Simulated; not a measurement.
# CdCrF6, PBEsol with spin-orbit coupling: a self-consistent calculation at fixed positions

Program: an electronic-structure code (development build), plane waves with its own PAW datasets. The cell is strained, with displaced atoms. It was generated, and needn't be a real material.

## Input

Lengths are in Å, energies in eV and positions fractional. Keys for the starting density, mixing and convergence are left out.

```yaml
crystal:
  lattice:
    - [2.562912, 4.416294, 0.006476]
    - [-2.562859, 4.416263, -0.00034]
    - [0.006203, -2.940952, 4.685792]
  atoms:
    - { symbol: Cd, position: [0.493232, 0.484883, 0.47315] }
    - { symbol: Cr, position: [0.987908, 0.011712, 0.977557], spin: 3, spin_axis: [0.00112, -0.5316, 0.84699] }
    - { symbol: F, position: [0.207893, 0.640901, 0.781792] }
    - { symbol: F, position: [0.922114, 0.237407, 0.790494] }
    - { symbol: F, position: [0.635101, 0.949489, 0.788823] }
    - { symbol: F, position: [0.775989, 0.364671, 0.24595] }
    - { symbol: F, position: [0.092129, 0.788547, 0.246282] }
    - { symbol: F, position: [0.371466, 0.096963, 0.239934] }
kpoints:
  mp_grid: { grid: [4, 4, 4], shift: [0.0, 0.0, 0.5] }
magnetization:
  noncollinear: true
  spin_orbit: true
scf:
  occupations: { method: fermi_dirac, width: 0.0112 }
hamiltonian:
  pseudopotentials: { kind: paw_fr }
  xc: pbesol
basis:
  ecutwfc: 420
```

## Result

- Free energy: -16339.8822 eV per cell, -2042.4853 eV per atom (its zero depends on the PAW datasets)
- Energy extrapolated to zero smearing: -16339.8803 eV per cell
- Valence electrons: 76
- k-points at the start of the run: 64
- Spin: spinor wavefunctions
- Total spin moment of the cell: about (1.0, -1.7, 0.4) μB

Electrons near each atom are the smooth valence density's integral over a sphere (radii in Å: Cd 1.40, Cr 1.40, F 0.96). The spheres may overlap, only waves up to 11 Å⁻¹ are summed, and the values aren't ionic charges. The spin moments are the program's own, under a smooth weight round each atom that overlaps its neighbours', so an atom can show some of a neighbour's spin and they needn't add up to the total.

| Atom | Electrons | Spin moment (x, y, z), μB |
|---|---|---|
| Cd 1 | 18.81 | 0.00, 0.00, 0.00 |
| Cr 2 | 15.39 | 0.86, -1.49, 0.31 |
| F 3 | 6.70 | 0.10, -0.17, 0.04 |
| F 4 | 6.74 | 0.11, -0.19, 0.04 |
| F 5 | 6.72 | 0.11, -0.19, 0.04 |
| F 6 | 6.72 | 0.05, -0.09, 0.02 |
| F 7 | 6.68 | 0.03, -0.05, 0.01 |
| F 8 | 6.72 | 0.04, -0.08, 0.02 |

Long-wave Fourier components of the smooth valence density, as its integral over the cell times exp(-iG·r), in electrons:

| h k l | d, Å | Re | Im |
|---|---|---|---|
| 0 0 1 | 4.688 | 0.02 | -1.86 |
| 1 0 0 | 4.232 | -0.17 | -0.06 |
| 0 1 0 | 4.226 | -0.08 | -3.90 |
| 1 1 -1 | 4.212 | -0.33 | 0.20 |
| 0 1 -1 | 3.753 | 28.8 | -3.48 |
| 1 0 -1 | 3.745 | 28.9 | -3.05 |
| 1 1 0 | 3.742 | 29.0 | 3.25 |
| 1 0 1 | 2.759 | 18.6 | 5.76 |
| 0 1 1 | 2.753 | 19.3 | 3.51 |
| 1 1 -2 | 2.749 | 18.3 | -6.58 |
| 1 -1 0 | 2.563 | 5.09 | -0.53 |
| 2 1 -1 | 2.553 | 6.56 | 0.08 |
| 1 2 -1 | 2.553 | 7.75 | 0.13 |
| 0 1 -2 | 2.377 | -6.93 | 0.28 |

This state isn't known to be the ground state.
